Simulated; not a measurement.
# Hf2Hg2As2S6, a composed functional: a self-consistent calculation at fixed positions

Program: an electronic-structure code (development build), plane waves with its own PAW datasets. The cell is a known structure type with other elements put in, then strained and with its atoms displaced. It was generated, and needn't be a real material.

## Input

Lengths are in Å, energies in eV and positions fractional. Keys for the starting density, mixing and convergence are left out.

```yaml
crystal:
  lattice:
    - [-7.878908, -0.021394, 0.047486]
    - [-1.473037, -5.74655, 3.02498]
    - [-1.441812, 5.693667, 2.940394]
  atoms:
    - { symbol: Hf, position: [0.772802, 0.974386, 0.011336] }
    - { symbol: Hf, position: [0.224181, 0.000551, 0.00147] }
    - { symbol: Hg, position: [0.202482, 0.760167, 0.370133] }
    - { symbol: Hg, position: [0.727855, 0.35516, 0.699542] }
    - { symbol: As, position: [0.730215, 0.650502, 0.373534] }
    - { symbol: As, position: [0.208994, 0.373505, 0.651313] }
    - { symbol: S, position: [0.571172, 0.446078, 0.468036] }
    - { symbol: S, position: [0.062596, 0.429114, 0.414855] }
    - { symbol: S, position: [0.022889, 0.173129, 0.764648] }
    - { symbol: S, position: [0.548021, 0.724677, 0.172523] }
    - { symbol: S, position: [0.570098, 0.001443, 0.723009] }
    - { symbol: S, position: [0.060133, 0.76693, 0.032008] }
kpoints:
  mp_grid: { grid: [3, 4, 4], shift: [0.5, 0.5, 0.5] }
magnetization:
  spin_polarized: false
scf:
  occupations: { method: fermi_dirac }
  lower_state_search: "off"
hamiltonian:
  pseudopotentials: { kind: paw }
  xc:
    exchange: { pbe: { weight: 1.0, kappa: 1.099, mu: 0.256 } }
    correlation: pbe
basis:
  ecutwfc: 420
```

## Result

- Free energy: -74548.4256 eV per cell, -6212.3688 eV per atom (its zero depends on the PAW datasets)
- Energy extrapolated to zero smearing: -74548.2744 eV per cell
- Valence electrons: 158
- k-points at the start of the run: 24
- Spin: not polarised

Electrons near each atom are the smooth valence density's integral over a sphere (radii in Å: Hf 1.40, Hg 1.40, As 1.40, S 1.32). The spheres may overlap, only waves up to 11 Å⁻¹ are summed, and the values aren't ionic charges.

| Atom | Electrons |
|---|---|
| Hf 1 | 23.75 |
| Hf 2 | 23.95 |
| Hg 3 | 18.66 |
| Hg 4 | 18.66 |
| As 5 | 14.39 |
| As 6 | 14.11 |
| S 7 | 5.45 |
| S 8 | 5.43 |
| S 9 | 5.39 |
| S 10 | 5.36 |
| S 11 | 5.50 |
| S 12 | 5.70 |

Long-wave Fourier components of the smooth valence density, as its integral over the cell times exp(-iG·r), in electrons:

| h k l | d, Å | Re | Im |
|---|---|---|---|
| 1 0 0 | 7.058 | 12.3 | 2.31 |
| 0 1 -1 | 5.720 | 16.9 | 7.90 |
| 1 1 0 | 5.390 | 12.6 | -10.3 |
| 1 0 1 | 5.329 | -0.99 | 2.12 |
| 0 1 0 | 5.309 | 16.5 | 9.68 |
| 0 0 1 | 5.245 | 8.94 | 3.95 |
| 1 -1 1 | 4.447 | 6.31 | -1.82 |
| 1 1 -1 | 4.440 | 2.73 | 5.34 |
| 2 1 0 | 3.688 | -12.5 | 3.03 |
| 2 0 1 | 3.671 | -11.1 | 10.5 |
| 1 -1 0 | 3.611 | 0.82 | -7.66 |
| 1 0 -1 | 3.589 | 12.0 | 2.61 |
| 2 0 0 | 3.529 | -66.6 | -33.1 |
| 1 1 1 | 3.318 | 1.85 | 2.20 |

This state isn't known to be the ground state.
